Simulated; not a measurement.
# S4Cu2Sc2, PBE: a self-consistent calculation at fixed positions

Program: an electronic-structure code (development build), plane waves with its own PAW datasets. The cell is disordered. It was generated, and needn't be a real material.

## Input

Lengths are in Å, energies in eV and positions fractional. Keys for the starting density, mixing and convergence are left out.

```yaml
crystal:
  lattice:
    - [4.996689, -0.891609, 0.234053]
    - [1.033292, 6.099729, -0.379029]
    - [-1.51227, 0.574889, 4.805962]
  atoms:
    - { symbol: S, position: [0.31392, 0.475448, 0.576788], spin: 0.0 }
    - { symbol: S, position: [0.127797, 0.792315, 0.797625], spin: 0.0 }
    - { symbol: S, position: [0.602624, 0.709986, 0.954945], spin: 0.0 }
    - { symbol: S, position: [0.937704, 0.074406, 0.487269], spin: 0.0 }
    - { symbol: Cu, position: [0.776007, 0.56126, 0.455319], spin: 1.0 }
    - { symbol: Cu, position: [0.291348, 0.415456, 0.073098], spin: 1.0 }
    - { symbol: Sc, position: [0.75084, 0.19118, 0.935882], spin: 0.0 }
    - { symbol: Sc, position: [0.393724, 0.930725, 0.333231], spin: 0.0 }
kpoints:
  mp_grid: { grid: [4, 3, 4], shift: [0.0, 0.5, 0.5] }
magnetization:
  spin_polarized: true
scf:
  occupations: { method: fermi_dirac }
hamiltonian:
  pseudopotentials: { kind: paw }
  xc: pbe
basis:
  ecutwfc: 420
```

## Result

- Free energy: -21131.1339 eV per cell, -2641.3917 eV per atom (its zero depends on the PAW datasets)
- Energy extrapolated to zero smearing: -21131.0554 eV per cell
- Valence electrons: 84
- k-points at the start of the run: 24
- Spin: collinear, with every site's spin moment under 0.01 μB

Electrons near each atom are the smooth valence density's integral over a sphere (radii in Å: S 1.32, Cu 1.40, Sc 1.40). The spheres may overlap, only waves up to 11 Å⁻¹ are summed, and the values aren't ionic charges.

| Atom | Electrons |
|---|---|
| S 1 | 5.25 |
| S 2 | 5.30 |
| S 3 | 5.29 |
| S 4 | 5.30 |
| Cu 5 | 18.20 |
| Cu 6 | 18.31 |
| Sc 7 | 9.27 |
| Sc 8 | 9.33 |

Long-wave Fourier components of the smooth valence density, as the integral over the cell of the density times exp(-iG·r), in electrons:

| h k l | d, Å | Re | Im |
|---|---|---|---|
| 0 1 0 | 6.198 | -20.2 | -0.60 |
| 1 0 0 | 4.893 | -6.34 | 0.70 |
| 0 0 1 | 4.883 | -0.28 | -9.30 |
| 1 0 -1 | 4.044 | -1.61 | -24.1 |
| 1 -1 0 | 3.861 | 6.04 | 1.70 |
| 0 1 1 | 3.837 | -0.21 | -10.4 |
| 0 1 -1 | 3.834 | 1.04 | -18.6 |
| 1 1 0 | 3.820 | -2.88 | -0.62 |
| 1 -1 -1 | 3.402 | 3.05 | 26.0 |
| 1 1 -1 | 3.372 | 12.5 | 14.6 |
| 0 2 0 | 3.099 | 16.5 | 1.87 |
| 1 0 1 | 3.068 | -11.7 | -10.8 |
| 1 -1 1 | 2.756 | 1.96 | 19.2 |
| 1 1 1 | 2.742 | 2.87 | 34.3 |

This state isn't known to be the ground state.
